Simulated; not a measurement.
# Pt3Ce3Zn3, PBE: a self-consistent calculation at fixed positions

Program: an electronic-structure code (development build), plane waves with its own PAW datasets. The cell is a known structure type with other elements put in, at an estimated volume. It was generated, and needn't be a real material.

## Input

Lengths are in Å, energies in eV and positions fractional. Keys for the starting density, mixing and convergence are left out.

```yaml
crystal:
  lattice:
    - [7.45898253, 0.0, 0.0]
    - [-3.72949077, 6.45967334, 0.0]
    - [0.0, 0.0, 4.08820414]
  atoms:
    - { symbol: Pt, position: [0.0, 0.0, 0.0] }
    - { symbol: Ce, position: [0.41444, 0.0, 0.0] }
    - { symbol: Ce, position: [0.58556, 0.58556, 0.0] }
    - { symbol: Ce, position: [0.0, 0.41444, 0.0] }
    - { symbol: Zn, position: [0.7612, 0.0, 0.5] }
    - { symbol: Zn, position: [0.2388, 0.2388, 0.5] }
    - { symbol: Zn, position: [0.0, 0.7612, 0.5] }
    - { symbol: Pt, position: [0.6667, 0.3333, 0.5] }
    - { symbol: Pt, position: [0.3333, 0.6667, 0.5] }
kpoints:
  mp_grid: { grid: [3, 3, 5], shift: [0.0, 0.0, 0.0] }
magnetization:
  spin_polarized: true
scf:
  occupations: { method: fermi_dirac }
hamiltonian:
  pseudopotentials: { kind: paw }
  xc: pbe
basis:
  ecutwfc: 420
```

## Result

- Free energy: -67260.7536 eV per cell, -7473.4171 eV per atom (its zero depends on the PAW datasets)
- Energy extrapolated to zero smearing: -67260.4350 eV per cell
- Valence electrons: 126
- k-points at the start of the run: 12
- Spin: collinear
- Total spin moment of the cell: about 1.8 μB

Electrons near each atom are the smooth valence density's integral over a sphere (radii in Å: Pt 1.40, Ce 1.40, Zn 1.40). The spheres may overlap, only waves up to 11 Å⁻¹ are summed, and the values aren't ionic charges. The spin moments are the program's own, from other spheres that don't overlap.

| Atom | Electrons | Spin moment, μB |
|---|---|---|
| Pt 1 | 16.99 | -0.01 |
| Ce 2 | 9.32 | 0.50 |
| Ce 3 | 9.32 | 0.50 |
| Ce 4 | 9.32 | 0.50 |
| Zn 5 | 11.20 | 0.01 |
| Zn 6 | 11.20 | 0.01 |
| Zn 7 | 11.20 | 0.01 |
| Pt 8 | 16.97 | -0.01 |
| Pt 9 | 16.97 | -0.01 |

Long-wave Fourier components of the smooth valence density, as the integral over the cell of the density times exp(-iG·r), in electrons:

| h k l | d, Å | Re | Im |
|---|---|---|---|
| 0 1 0 | 6.460 | 5.71 | 0.00 |
| 1 0 0 | 6.460 | 5.71 | 0.00 |
| 1 -1 0 | 6.460 | 5.69 | 0.00 |
| 0 0 1 | 4.088 | -22.2 | 0.00 |
| 1 1 0 | 3.729 | 23.0 | 5.59 |
| 1 -2 0 | 3.729 | 23.0 | 5.59 |
| 2 -1 0 | 3.729 | 23.0 | -5.59 |
| 0 1 1 | 3.454 | 10.1 | 0.00 |
| 0 1 -1 | 3.454 | 10.1 | 0.00 |
| 1 0 1 | 3.454 | 10.1 | 0.00 |
| 1 0 -1 | 3.454 | 10.1 | 0.00 |
| 1 -1 1 | 3.454 | 10.2 | 0.00 |
| 1 -1 -1 | 3.454 | 10.2 | 0.00 |
| 0 2 0 | 3.230 | 1.41 | 0.00 |

This state isn't known to be the ground state. An open f shell has many self-consistent states, and a run often ends in a higher one.
